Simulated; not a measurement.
# Li2Y2F8, a composed functional: a self-consistent calculation at fixed positions

Program: an electronic-structure code (development build), plane waves with its own PAW datasets. The cell is strained, with displaced atoms. It was generated, and needn't be a real material.

## Input

Lengths are in Å, energies in eV and positions fractional. Keys for the starting density, mixing and convergence are left out.

```yaml
crystal:
  lattice:
    - [0.005567, 4.890153, 0.003258]
    - [4.876929, 0.005567, -0.002147]
    - [2.443522, 2.444409, -5.187274]
  atoms:
    - { symbol: Li, position: [0.373245, 0.130414, 0.74878] }
    - { symbol: Li, position: [0.641085, 0.870431, 0.251023] }
    - { symbol: "Y", position: [0.874162, 0.629291, 0.737364] }
    - { symbol: "Y", position: [0.113422, 0.374694, 0.257817] }
    - { symbol: F, position: [0.133605, 0.76106, 0.923755] }
    - { symbol: F, position: [0.270245, 0.962659, 0.415739] }
    - { symbol: F, position: [0.463467, 0.315136, 0.91195] }
    - { symbol: F, position: [0.813591, 0.637713, 0.422791] }
    - { symbol: F, position: [0.892438, 0.252534, 0.071866] }
    - { symbol: F, position: [0.749028, 0.030828, 0.587519] }
    - { symbol: F, position: [0.532046, 0.682921, 0.088434] }
    - { symbol: F, position: [0.195216, 0.380322, 0.566233] }
kpoints:
  mp_grid: { grid: [4, 4, 4], shift: [0.5, 0.0, 0.0] }
magnetization:
  spin_polarized: false
scf:
  occupations: { method: fermi_dirac, width: 0.1231 }
  lower_state_search: "off"
hamiltonian:
  pseudopotentials: { kind: paw }
  xc: { exchange: r2scan, correlation: pbe }
basis:
  ecutwfc: 500
```

## Result

- Free energy: -14631.1465 eV per cell, -1219.2622 eV per atom (its zero depends on the PAW datasets)
- Energy extrapolated to zero smearing: -14631.1465 eV per cell
- Valence electrons: 84
- k-points at the start of the run: 32
- Spin: not polarised

Electrons near each atom are the smooth valence density's integral over a sphere (radii in Å: Li 1.40, Y 1.40, F 0.96). The spheres may overlap, only waves up to 11 Å⁻¹ are summed, and the values aren't ionic charges.

| Atom | Electrons |
|---|---|
| Li 1 | 4.60 |
| Li 2 | 4.68 |
| Y 3 | 9.30 |
| Y 4 | 9.30 |
| F 5 | 6.84 |
| F 6 | 6.85 |
| F 7 | 6.84 |
| F 8 | 6.88 |
| F 9 | 6.85 |
| F 10 | 6.88 |
| F 11 | 6.84 |
| F 12 | 6.86 |

Long-wave Fourier components of the smooth valence density, as the integral over the cell of the density times exp(-iG·r), in electrons:

| h k l | d, Å | Re | Im |
|---|---|---|---|
| 0 0 1 | 5.188 | -1.17 | -0.17 |
| 1 0 0 | 4.426 | 8.26 | -0.52 |
| 1 0 1 | 4.421 | -9.09 | -1.22 |
| 0 1 1 | 4.415 | -7.60 | -0.23 |
| 0 1 0 | 4.412 | -8.28 | 0.84 |
| 1 1 1 | 3.457 | 0.28 | -0.49 |
| 1 -1 0 | 3.449 | 0.94 | 0.74 |
| 1 1 0 | 2.877 | -12.4 | -0.24 |
| 1 1 2 | 2.876 | 10.8 | -0.17 |
| 1 -1 -1 | 2.874 | -15.0 | -0.25 |
| 1 -1 1 | 2.870 | 9.73 | 0.37 |
| 1 0 -1 | 2.825 | -4.73 | -0.04 |
| 0 1 2 | 2.822 | -4.14 | 0.18 |
| 1 0 2 | 2.822 | 7.80 | -2.12 |

This state isn't known to be the ground state.
